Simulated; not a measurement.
# Sr4Zn2S8, a composed functional: a self-consistent calculation at fixed positions

Program: an electronic-structure code (development build), plane waves with its own PAW datasets. The cell is a known structure type with other elements put in, at an estimated volume, with no exact symmetry. It was generated, and needn't be a real material.

## Input

Lengths are in Å, energies in eV and positions fractional. Keys for the starting density, mixing and convergence are left out.

```yaml
crystal:
  lattice:
    - [0.10098202, 5.52786221, 5.52954512]
    - [5.57768313, 0.03519126, 5.59533588]
    - [5.56496289, 5.58093273, 0.0479115]
  atoms:
    - { symbol: Sr, position: [0.637411, 0.619159, 0.620031] }
    - { symbol: Sr, position: [0.119764, 0.63792, 0.619953] }
    - { symbol: Sr, position: [0.614701, 0.645314, 0.12959] }
    - { symbol: Sr, position: [0.622676, 0.121136, 0.642167] }
    - { symbol: Zn, position: [0.996483, 0.016041, 0.997509] }
    - { symbol: Zn, position: [0.247727, 0.247764, 0.237671] }
    - { symbol: S, position: [0.377668, 0.374359, 0.374209] }
    - { symbol: S, position: [0.388493, 0.866246, 0.865627] }
    - { symbol: S, position: [0.37436, 0.381428, 0.864255] }
    - { symbol: S, position: [0.846689, 0.391761, 0.868191] }
    - { symbol: S, position: [0.877077, 0.37583, 0.37561] }
    - { symbol: S, position: [0.869956, 0.877019, 0.882359] }
    - { symbol: S, position: [0.375066, 0.868129, 0.369475] }
    - { symbol: S, position: [0.874739, 0.868408, 0.370578] }
kpoints:
  mp_grid: { grid: [3, 3, 3], shift: [0.0, 0.0, 0.5] }
magnetization:
  spin_polarized: false
scf:
  occupations: { method: fermi_dirac }
  lower_state_search: "off"
hamiltonian:
  pseudopotentials: { kind: paw }
  xc: { exchange: b88, correlation: lyp }
basis:
  ecutwfc: 420
```

## Result

- Free energy: -28148.9894 eV per cell, -2010.6421 eV per atom (its zero depends on the PAW datasets)
- Energy extrapolated to zero smearing: -28148.7489 eV per cell
- Valence electrons: 112
- k-points at the start of the run: 14
- Spin: not polarised

Electrons near each atom are the smooth valence density's integral over a sphere (radii in Å: Sr 1.40, Zn 1.40, S 1.32). The spheres may overlap, only waves up to 11 Å⁻¹ are summed, and the values aren't ionic charges.

| Atom | Electrons |
|---|---|
| Sr 1 | 8.33 |
| Sr 2 | 8.25 |
| Sr 3 | 8.30 |
| Sr 4 | 8.25 |
| Zn 5 | 11.16 |
| Zn 6 | 11.20 |
| S 7 | 5.24 |
| S 8 | 5.34 |
| S 9 | 5.36 |
| S 10 | 5.34 |
| S 11 | 5.34 |
| S 12 | 5.35 |
| S 13 | 5.39 |
| S 14 | 5.32 |

Long-wave Fourier components of the smooth valence density, as its integral over the cell times exp(-iG·r), in electrons:

| h k l | d, Å | Re | Im |
|---|---|---|---|
| 1 1 1 | 6.459 | -2.15 | 0.26 |
| 0 1 0 | 6.404 | -0.26 | 1.56 |
| 0 0 1 | 6.384 | 0.18 | 1.02 |
| 1 0 0 | 6.303 | -1.30 | 1.94 |
| 1 1 0 | 5.538 | -0.48 | -1.13 |
| 1 0 1 | 5.536 | -2.60 | -0.67 |
| 0 1 1 | 5.519 | 2.23 | -1.96 |
| 1 2 1 | 3.950 | 18.5 | -1.97 |
| 1 1 2 | 3.940 | 18.6 | 1.71 |
| 0 1 -1 | 3.922 | 18.8 | -1.55 |
| 2 1 1 | 3.908 | 18.6 | 2.92 |
| 1 -1 0 | 3.878 | 18.7 | 0.78 |
| 1 0 -1 | 3.870 | 18.6 | 0.49 |
| 1 2 2 | 3.363 | 16.1 | -17.8 |

This state isn't known to be the ground state.
